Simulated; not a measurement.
# Sn3I, a composed functional: a self-consistent calculation at fixed positions

Program: an electronic-structure code (development build), plane waves with its own PAW datasets. The cell is a known structure type with other elements put in, at an estimated volume. It was generated, and needn't be a real material.

## Input

Lengths are in Å, energies in eV and positions fractional. Keys for the starting density, mixing and convergence are left out.

```yaml
crystal:
  lattice:
    - [4.881176, 0.0, 0.0]
    - [0.0, 4.881176, 0.0]
    - [0.0, 0.0, 4.881176]
  atoms:
    - { symbol: Sn, position: [0.0, 0.5, 0.5] }
    - { symbol: Sn, position: [0.5, 0.0, 0.5] }
    - { symbol: Sn, position: [0.5, 0.5, 0.0] }
    - { symbol: I, position: [0.0, 0.0, 0.0] }
kpoints:
  mp_grid: { grid: [2, 2, 2], shift: [0, 0, 0] }
magnetization:
  spin_polarized: false
scf:
  occupations: { method: methfessel_paxton, width: 0.2471 }
hamiltonian:
  pseudopotentials: { kind: paw }
  xc: { exchange: pbe, correlation: pbe, exx: { coeff: 0.128 } }
basis:
  ecutwfc: 420
```

## Result

The hybrid ran on the mesh above. Its free energy and density were then corrected to a 4×4×4 mesh, by adding the change that a PBE run showed between the two meshes.

- Free energy: -25591.5552 eV per cell, -6397.8888 eV per atom (its zero depends on the PAW datasets)
- Valence electrons: 59
- k-points at the start of the run: 4
- Spin: not polarised

Electrons near each atom are the smooth valence density's integral over a sphere (radii in Å: Sn 1.40, I 1.40). The spheres may overlap, only waves up to 11 Å⁻¹ are summed, and the values aren't ionic charges.

| Atom | Electrons |
|---|---|
| Sn 1 | 12.05 |
| Sn 2 | 12.05 |
| Sn 3 | 12.05 |
| I 4 | 15.07 |

Long-wave Fourier components of the smooth valence density, as its integral over the cell times exp(-iG·r), in electrons:

| h k l | d, Å | Re | Im |
|---|---|---|---|
| 0 0 1 | 4.881 | 2.56 | 0.00 |
| 0 1 0 | 4.881 | 2.56 | 0.00 |
| 1 0 0 | 4.881 | 2.56 | 0.00 |
| 0 1 1 | 3.451 | 2.30 | 0.00 |
| 0 1 -1 | 3.451 | 2.30 | 0.00 |
| 1 0 1 | 3.451 | 2.30 | 0.00 |
| 1 0 -1 | 3.451 | 2.30 | 0.00 |
| 1 1 0 | 3.451 | 2.30 | 0.00 |
| 1 -1 0 | 3.451 | 2.30 | 0.00 |
| 1 1 1 | 2.818 | 32.5 | 0.00 |
| 1 1 -1 | 2.818 | 32.5 | 0.00 |
| 1 -1 1 | 2.818 | 32.5 | 0.00 |
| 1 -1 -1 | 2.818 | 32.5 | 0.00 |
| 0 0 2 | 2.441 | 28.1 | 0.00 |

This state isn't known to be the ground state.
